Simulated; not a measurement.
# Si2Ag2Sr, r2SCAN: a self-consistent calculation at fixed positions

Program: an electronic-structure code (development build), plane waves with its own PAW datasets. The cell matches entry 7209362 of the Crystallography Open Database, at 0.988 times its volume per atom.

## Input

Lengths are in Å, energies in eV and positions fractional. Keys for the starting density, mixing and convergence are left out.

```yaml
crystal:
  lattice:
    - [0.0, 4.362855, 0.0]
    - [4.362855, 0.0, 0.0]
    - [2.181428, 2.181428, -5.219489]
  atoms:
    - { symbol: Si, position: [0.389, 0.389, 0.222] }
    - { symbol: Si, position: [0.611, 0.611, 0.778] }
    - { symbol: Ag, position: [0.75, 0.25, 0.5] }
    - { symbol: Ag, position: [0.25, 0.75, 0.5] }
    - { symbol: Sr, position: [0.0, 0.0, 0.0] }
kpoints:
  mp_grid: { grid: [5, 5, 4], shift: [0.0, 0.0, 0.5] }
magnetization:
  spin_polarized: false
scf:
  occupations: { method: gaussian, width: 0.0119 }
  lower_state_search: "off"
hamiltonian:
  pseudopotentials: { kind: paw }
  xc: r2scan
basis:
  ecutwfc: 500
```

## Result

- Free energy: -20042.6621 eV per cell, -4008.5324 eV per atom (its zero depends on the PAW datasets)
- Energy extrapolated to zero smearing: -20042.6619 eV per cell
- Valence electrons: 56
- k-points at the start of the run: 30
- Spin: not polarised

Electrons near each atom are the smooth valence density's integral over a sphere (radii in Å: Si 1.40, Ag 1.40, Sr 1.40). The spheres may overlap, only waves up to 11 Å⁻¹ are summed, and the values aren't ionic charges.

| Atom | Electrons |
|---|---|
| Si 1 | 3.43 |
| Si 2 | 3.43 |
| Ag 3 | 18.22 |
| Ag 4 | 18.22 |
| Sr 5 | 8.07 |

Long-wave Fourier components of the smooth valence density, as its integral over the cell times exp(-iG·r), in electrons:

| h k l | d, Å | Re | Im |
|---|---|---|---|
| 0 0 1 | 5.220 | -24.5 | 0.00 |
| 0 1 0 | 4.025 | 3.09 | 0.00 |
| 0 1 1 | 4.025 | 3.09 | 0.00 |
| 1 0 0 | 4.025 | 3.09 | 0.00 |
| 1 0 1 | 4.025 | 3.09 | 0.00 |
| 1 1 1 | 3.085 | -18.7 | 0.00 |
| 1 -1 0 | 3.085 | -18.7 | 0.00 |
| 0 1 2 | 2.720 | 4.78 | 0.00 |
| 1 0 2 | 2.720 | 4.78 | 0.00 |
| 0 1 -1 | 2.720 | 4.78 | 0.00 |
| 1 0 -1 | 2.720 | 4.78 | 0.00 |
| 1 1 2 | 2.656 | 27.1 | 0.00 |
| 1 1 0 | 2.656 | 27.1 | 0.00 |
| 1 -1 1 | 2.656 | 27.1 | 0.00 |

This state isn't known to be the ground state.
